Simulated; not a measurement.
# Ag4Rb2, a composed functional: a self-consistent calculation at fixed positions

Program: an electronic-structure code (development build), plane waves with its own PAW datasets. The cell is disordered. It was generated, and needn't be a real material.

## Input

Lengths are in Å, energies in eV and positions fractional. Keys for the starting density, mixing and convergence are left out.

```yaml
crystal:
  lattice:
    - [5.33442, 0.594948, 1.155504]
    - [0.013988, 6.759966, -0.552133]
    - [0.406211, -0.650102, 5.382602]
  atoms:
    - { symbol: Ag, position: [0.748857, 0.343845, 0.783772] }
    - { symbol: Ag, position: [0.630907, 0.447763, 0.337091] }
    - { symbol: Ag, position: [0.322077, 0.211331, 0.093936] }
    - { symbol: Ag, position: [0.060757, 0.56453, 0.482249] }
    - { symbol: Rb, position: [0.630301, 0.944274, 0.419508] }
    - { symbol: Rb, position: [0.280578, 0.727667, 0.96197] }
kpoints:
  mp_grid: { grid: [4, 3, 4], shift: [0.5, 0.5, 0.5] }
magnetization:
  spin_polarized: false
scf:
  occupations: { method: fermi_dirac }
  lower_state_search: "off"
hamiltonian:
  pseudopotentials: { kind: paw }
  xc: { exchange: r2scan, correlation: pbesol }
basis:
  ecutwfc: 500
```

## Result

- Free energy: -37017.1603 eV per cell, -6169.5267 eV per atom (its zero depends on the PAW datasets)
- Energy extrapolated to zero smearing: -37017.1298 eV per cell
- Valence electrons: 94
- k-points at the start of the run: 24
- Spin: not polarised

Electrons near each atom are the smooth valence density's integral over a sphere (radii in Å: Ag 1.40, Rb 1.40). The spheres may overlap, only waves up to 11 Å⁻¹ are summed, and the values aren't ionic charges.

| Atom | Electrons |
|---|---|
| Ag 1 | 18.01 |
| Ag 2 | 18.03 |
| Ag 3 | 18.01 |
| Ag 4 | 18.05 |
| Rb 5 | 7.49 |
| Rb 6 | 7.51 |

Long-wave Fourier components of the smooth valence density, as its integral over the cell times exp(-iG·r), in electrons:

| h k l | d, Å | Re | Im |
|---|---|---|---|
| 0 1 0 | 6.566 | -32.0 | -20.3 |
| 1 0 0 | 5.226 | -9.06 | 5.90 |
| 0 0 1 | 5.093 | -7.11 | -10.5 |
| 0 1 -1 | 4.576 | 17.5 | -15.8 |
| 1 1 0 | 4.438 | 1.14 | 0.71 |
| 1 0 1 | 4.339 | -22.5 | -5.12 |
| 1 -1 0 | 3.811 | -16.6 | -24.7 |
| 1 -1 1 | 3.744 | 8.39 | -26.3 |
| 0 1 1 | 3.633 | 16.7 | -13.1 |
| 1 1 1 | 3.508 | 8.82 | 5.11 |
| 0 2 0 | 3.283 | 1.99 | 6.09 |
| 1 0 -1 | 3.207 | -1.30 | -25.2 |
| 1 1 -1 | 3.204 | -2.68 | -19.4 |
| 0 2 -1 | 3.111 | -23.9 | 9.91 |

This state isn't known to be the ground state.
